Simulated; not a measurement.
# Ge2Ni2S8Li4, r2SCAN: a self-consistent calculation at fixed positions

Program: an electronic-structure code (development build), plane waves with its own PAW datasets. The cell is a known structure type with other elements put in, at an estimated volume. It was generated, and needn't be a real material.

## Input

Lengths are in Å, energies in eV and positions fractional. Keys for the starting density, mixing and convergence are left out.

```yaml
crystal:
  lattice:
    - [6.24300047, 0.0, 0.0]
    - [0.0, 6.55650765, 0.0]
    - [-0.09612218, 0.0, 7.86722606]
  atoms:
    - { symbol: Ge, position: [0.8108, 0.3221, 0.0222] }
    - { symbol: Ge, position: [0.3108, 0.6779, 0.5222] }
    - { symbol: Ni, position: [0.3098, 0.1776, 0.7667] }
    - { symbol: Ni, position: [0.8098, 0.8224, 0.2667] }
    - { symbol: S, position: [0.1709, 0.3152, 0.0132] }
    - { symbol: S, position: [0.6709, 0.6848, 0.5132] }
    - { symbol: S, position: [0.6824, 0.1812, 0.7831] }
    - { symbol: S, position: [0.1824, 0.8188, 0.2831] }
    - { symbol: S, position: [0.6945, 0.648, 0.0291] }
    - { symbol: S, position: [0.1945, 0.352, 0.5291] }
    - { symbol: S, position: [0.6965, 0.1572, 0.2561] }
    - { symbol: S, position: [0.1965, 0.8428, 0.7561] }
    - { symbol: Li, position: [0.307, 0.173, 0.287] }
    - { symbol: Li, position: [0.807, 0.827, 0.787] }
    - { symbol: Li, position: [0.314, 0.672, 0.995] }
    - { symbol: Li, position: [0.814, 0.328, 0.495] }
kpoints:
  mp_grid: { grid: [3, 3, 3], shift: [0.5, 0.5, 0.0] }
magnetization:
  spin_polarized: false
scf:
  occupations: { method: fermi_dirac }
  lower_state_search: "off"
hamiltonian:
  pseudopotentials: { kind: paw }
  xc: r2scan
basis:
  ecutwfc: 500
```

## Result

- Free energy: -28375.2911 eV per cell, -1773.4557 eV per atom (its zero depends on the PAW datasets)
- Energy extrapolated to zero smearing: -28374.9872 eV per cell
- Valence electrons: 124
- k-points at the start of the run: 10
- Spin: not polarised

Electrons near each atom are the smooth valence density's integral over a sphere (radii in Å: Ge 1.40, Ni 1.38, S 1.32, Li 1.40). The spheres may overlap, only waves up to 11 Å⁻¹ are summed, and the values aren't ionic charges.

| Atom | Electrons |
|---|---|
| Ge 1 | 13.26 |
| Ge 2 | 13.26 |
| Ni 3 | 17.54 |
| Ni 4 | 17.54 |
| S 5 | 5.37 |
| S 6 | 5.37 |
| S 7 | 5.37 |
| S 8 | 5.37 |
| S 9 | 5.40 |
| S 10 | 5.40 |
| S 11 | 5.41 |
| S 12 | 5.41 |
| Li 13 | 2.86 |
| Li 14 | 2.86 |
| Li 15 | 2.86 |
| Li 16 | 2.86 |

Long-wave Fourier components of the smooth valence density, as its integral over the cell times exp(-iG·r), in electrons:

| h k l | d, Å | Re | Im |
|---|---|---|---|
| 0 1 0 | 6.556 | 3.38 | 0.00 |
| 0 1 1 | 5.037 | 22.6 | -21.5 |
| 0 1 -1 | 5.037 | -22.6 | -21.5 |
| 1 0 -1 | 4.920 | -23.1 | 28.7 |
| 1 0 1 | 4.861 | 36.2 | 5.16 |
| 1 1 0 | 4.521 | -6.70 | 1.94 |
| 1 -1 0 | 4.521 | 6.70 | -1.94 |
| 1 1 -1 | 3.935 | -13.0 | -5.08 |
| 1 -1 -1 | 3.935 | -13.0 | -5.08 |
| 0 0 2 | 3.934 | -8.21 | 2.18 |
| 1 1 1 | 3.905 | 6.40 | -12.5 |
| 1 -1 1 | 3.905 | 6.40 | -12.5 |
| 0 1 2 | 3.373 | -36.2 | 8.85 |
| 0 1 -2 | 3.373 | -36.2 | -8.85 |

This state isn't known to be the ground state.
